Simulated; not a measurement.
# Sb2Au2Na4, LDA: a self-consistent calculation at fixed positions

Program: an electronic-structure code (development build), plane waves with its own PAW datasets. The cell is disordered. It was generated, and needn't be a real material.

## Input

Lengths are in Å, energies in eV and positions fractional. Keys for the starting density, mixing and convergence are left out.

```yaml
crystal:
  lattice:
    - [5.598605, 0.945813, -0.613881]
    - [-0.077001, 6.38604, -0.017433]
    - [-0.188492, -0.608684, 6.401129]
  atoms:
    - { symbol: Sb, position: [0.046019, 0.321156, 0.332702] }
    - { symbol: Sb, position: [0.668388, 0.236816, 0.985597] }
    - { symbol: Au, position: [0.505098, 0.427834, 0.586444] }
    - { symbol: Au, position: [0.219949, 0.720313, 0.299211] }
    - { symbol: Na, position: [0.679623, 0.74606, 0.110575] }
    - { symbol: Na, position: [0.048747, 0.474681, 0.805973] }
    - { symbol: Na, position: [0.161842, 0.966116, 0.877586] }
    - { symbol: Na, position: [0.62329, 0.886403, 0.617511] }
kpoints:
  mp_grid: { grid: [3, 3, 3], shift: [0.0, 0.5, 0.0] }
magnetization:
  spin_polarized: false
scf:
  occupations: { method: cold, width: 0.0323 }
  lower_state_search: "off"
hamiltonian:
  pseudopotentials: { kind: paw }
  xc: lda
basis:
  ecutwfc: 420
```

## Result

- Free energy: -44267.8502 eV per cell, -5533.4813 eV per atom (its zero depends on the PAW datasets)
- Energy extrapolated to zero smearing: -44267.8502 eV per cell
- Valence electrons: 104
- k-points at the start of the run: 14
- Spin: not polarised

Electrons near each atom are the smooth valence density's integral over a sphere (radii in Å: Sb 1.40, Au 1.40, Na 1.40). The spheres may overlap, only waves up to 11 Å⁻¹ are summed, and the values aren't ionic charges.

| Atom | Electrons |
|---|---|
| Sb 1 | 12.97 |
| Sb 2 | 13.06 |
| Au 3 | 17.72 |
| Au 4 | 17.72 |
| Na 5 | 8.26 |
| Na 6 | 8.27 |
| Na 7 | 8.24 |
| Na 8 | 8.27 |

Long-wave Fourier components of the smooth valence density, as the integral over the cell of the density times exp(-iG·r), in electrons:

| h k l | d, Å | Re | Im |
|---|---|---|---|
| 0 0 1 | 6.340 | -4.23 | -4.05 |
| 0 1 0 | 6.292 | -17.1 | -1.71 |
| 1 0 0 | 5.588 | -4.83 | -4.63 |
| 0 1 -1 | 4.645 | 3.16 | -4.42 |
| 1 0 -1 | 4.514 | 18.8 | 24.5 |
| 1 1 0 | 4.507 | 13.4 | 2.41 |
| 0 1 1 | 4.307 | 25.2 | -0.17 |
| 1 1 -1 | 4.000 | 4.17 | 0.08 |
| 1 0 1 | 3.931 | -2.39 | -0.83 |
| 1 -1 0 | 3.912 | -11.1 | 6.06 |
| 1 1 1 | 3.416 | -5.79 | -5.53 |
| 1 -1 -1 | 3.407 | -19.4 | -20.3 |
| 1 -1 1 | 3.257 | 1.34 | -0.33 |
| 0 0 2 | 3.170 | -2.93 | 3.49 |

This state isn't known to be the ground state.
